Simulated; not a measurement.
# CH3F, r2SCAN: a self-consistent calculation at fixed positions

Program: an electronic-structure code (development build), plane waves with its own PAW datasets. The system is an isolated atom, molecule or cluster in a periodic box.

## Input

Lengths are in Å, energies in eV and positions fractional. Keys for the starting density, mixing and convergence are left out.

```yaml
crystal:
  lattice:
    - [10.834269, 0.0, 0.0]
    - [0.0, 10.917876, 0.0]
    - [0.0, 0.0, 10.729895]
  atoms:
    - { symbol: C, position: [0.501625826, 0.48055949, 0.51619697] }
    - { symbol: H, position: [0.524612056, 0.496550535, 0.424479744] }
    - { symbol: F, position: [0.4642043, 0.582828802, 0.575520256] }
    - { symbol: H, position: [0.420390454, 0.417171198, 0.521791104] }
    - { symbol: H, position: [0.579609546, 0.440482231, 0.564692351] }
kpoints:
  mp_grid: { grid: [1, 1, 1], shift: [0.0, 0.0, 0.0] }
magnetization:
  spin_polarized: false
scf:
  occupations: { method: fermi_dirac }
  lower_state_search: "off"
hamiltonian:
  pseudopotentials: { kind: paw }
  xc: r2scan
basis:
  ecutwfc: 500
```

## Result

- Free energy: -1109.0723 eV per cell, -221.8145 eV per atom (its zero depends on the PAW datasets)
- Energy extrapolated to zero smearing: -1109.0723 eV per cell
- Valence electrons: 14
- k-points at the start of the run: 1
- Spin: not polarised

Electrons near each atom are the smooth valence density's integral over a sphere (radii in Å: C 1.06, H 0.66, F 0.96). The spheres may overlap, only waves up to 11 Å⁻¹ are summed, and the values aren't ionic charges.

| Atom | Electrons |
|---|---|
| C 1 | 4.99 |
| H 2 | 0.97 |
| F 3 | 6.89 |
| H 4 | 0.86 |
| H 5 | 0.90 |

Long-wave Fourier components of the smooth valence density, as its integral over the cell times exp(-iG·r), in electrons:

| h k l | d, Å | Re | Im |
|---|---|---|---|
| 0 1 0 | 10.918 | -12.4 | 2.22 |
| 1 0 0 | 10.834 | -13.2 | -1.40 |
| 0 0 1 | 10.730 | -12.6 | 3.67 |
| 1 1 0 | 7.690 | 12.4 | -1.05 |
| 1 -1 0 | 7.690 | 11.0 | 3.32 |
| 0 1 1 | 7.653 | 9.84 | -4.95 |
| 0 1 -1 | 7.653 | 12.5 | 1.28 |
| 1 0 1 | 7.624 | 12.5 | -2.21 |
| 1 0 -1 | 7.624 | 11.2 | 4.69 |
| 1 1 1 | 6.251 | -10.4 | 4.11 |
| 1 1 -1 | 6.251 | -11.9 | -2.49 |
| 1 -1 1 | 6.251 | -11.8 | -0.27 |
| 1 -1 -1 | 6.251 | -8.08 | -5.37 |
| 0 2 0 | 5.459 | 8.40 | -3.51 |

This state isn't known to be the ground state.
